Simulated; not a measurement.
# O6WSr2, LDA: a self-consistent calculation at fixed positions

Program: an electronic-structure code (development build), plane waves with its own PAW datasets. The cell is a crystal's, with a point defect. It was generated, and needn't be a real material.

## Input

Lengths are in Å, energies in eV and positions fractional. Keys for the starting density, mixing and convergence are left out.

```yaml
crystal:
  lattice:
    - [-0.013639, 5.639612, -0.010813]
    - [5.629063, -0.013639, 0.017481]
    - [2.795266, 2.820685, -4.000467]
  atoms:
    - { symbol: O, position: [0.216972, 0.300047, 0.970936] }
    - { symbol: O, position: [0.301773, 0.801949, 0.96894] }
    - { symbol: O, position: [0.779215, 0.745829, 0.979826] }
    - { symbol: O, position: [0.700199, 0.209526, 0.011535] }
    - { symbol: O, position: [0.255751, 0.245755, 0.490165] }
    - { symbol: O, position: [0.739982, 0.730933, 0.50588] }
    - { symbol: W, position: [0.504821, 0.50907, 0.999319] }
    - { symbol: Sr, position: [0.757348, 0.252552, 0.512095] }
    - { symbol: Sr, position: [0.238215, 0.731753, 0.527619] }
kpoints:
  mp_grid: { grid: [4, 4, 5], shift: [0.0, 0.0, 0.0] }
magnetization:
  spin_polarized: false
scf:
  occupations: { method: cold, width: 0.0113 }
  lower_state_search: "off"
hamiltonian:
  pseudopotentials: { kind: paw }
  xc: lda
total_charge: 2
basis:
  ecutwfc: 420
```

## Result

- Free energy: -20365.0128 eV per cell, -2262.7792 eV per atom (its zero depends on the PAW datasets)
- Energy extrapolated to zero smearing: -20365.0127 eV per cell
- Valence electrons: 68
- k-points at the start of the run: 42
- Spin: not polarised

Electrons near each atom are the smooth valence density's integral over a sphere (radii in Å: O 0.95, W 1.40, Sr 1.40). The spheres may overlap, only waves up to 11 Å⁻¹ are summed, and the values aren't ionic charges.

| Atom | Electrons |
|---|---|
| O 1 | 5.32 |
| O 2 | 5.38 |
| O 3 | 5.40 |
| O 4 | 5.38 |
| O 5 | 5.40 |
| O 6 | 5.39 |
| W 7 | 12.79 |
| Sr 8 | 7.94 |
| Sr 9 | 7.95 |

Long-wave Fourier components of the smooth valence density, as its integral over the cell times exp(-iG·r), in electrons:

| h k l | d, Å | Re | Im |
|---|---|---|---|
| 1 0 1 | 4.619 | -9.72 | 0.58 |
| 0 1 0 | 4.619 | -10.0 | 0.65 |
| 1 0 0 | 4.603 | -10.9 | 0.36 |
| 0 1 1 | 4.592 | -9.54 | 0.54 |
| 0 0 1 | 4.004 | 6.89 | 3.63 |
| 1 -1 0 | 3.994 | 6.21 | 1.24 |
| 1 1 1 | 3.974 | 5.87 | 0.94 |
| 1 -1 1 | 2.838 | 5.93 | 0.82 |
| 1 1 0 | 2.823 | 5.45 | 0.04 |
| 2 0 1 | 2.820 | 8.77 | -2.59 |
| 1 1 2 | 2.818 | 6.45 | -3.90 |
| 1 -1 -1 | 2.817 | 6.53 | 1.79 |
| 0 2 1 | 2.814 | 8.03 | 1.50 |
| 0 1 -1 | 2.418 | -2.23 | 0.68 |

This state isn't known to be the ground state.
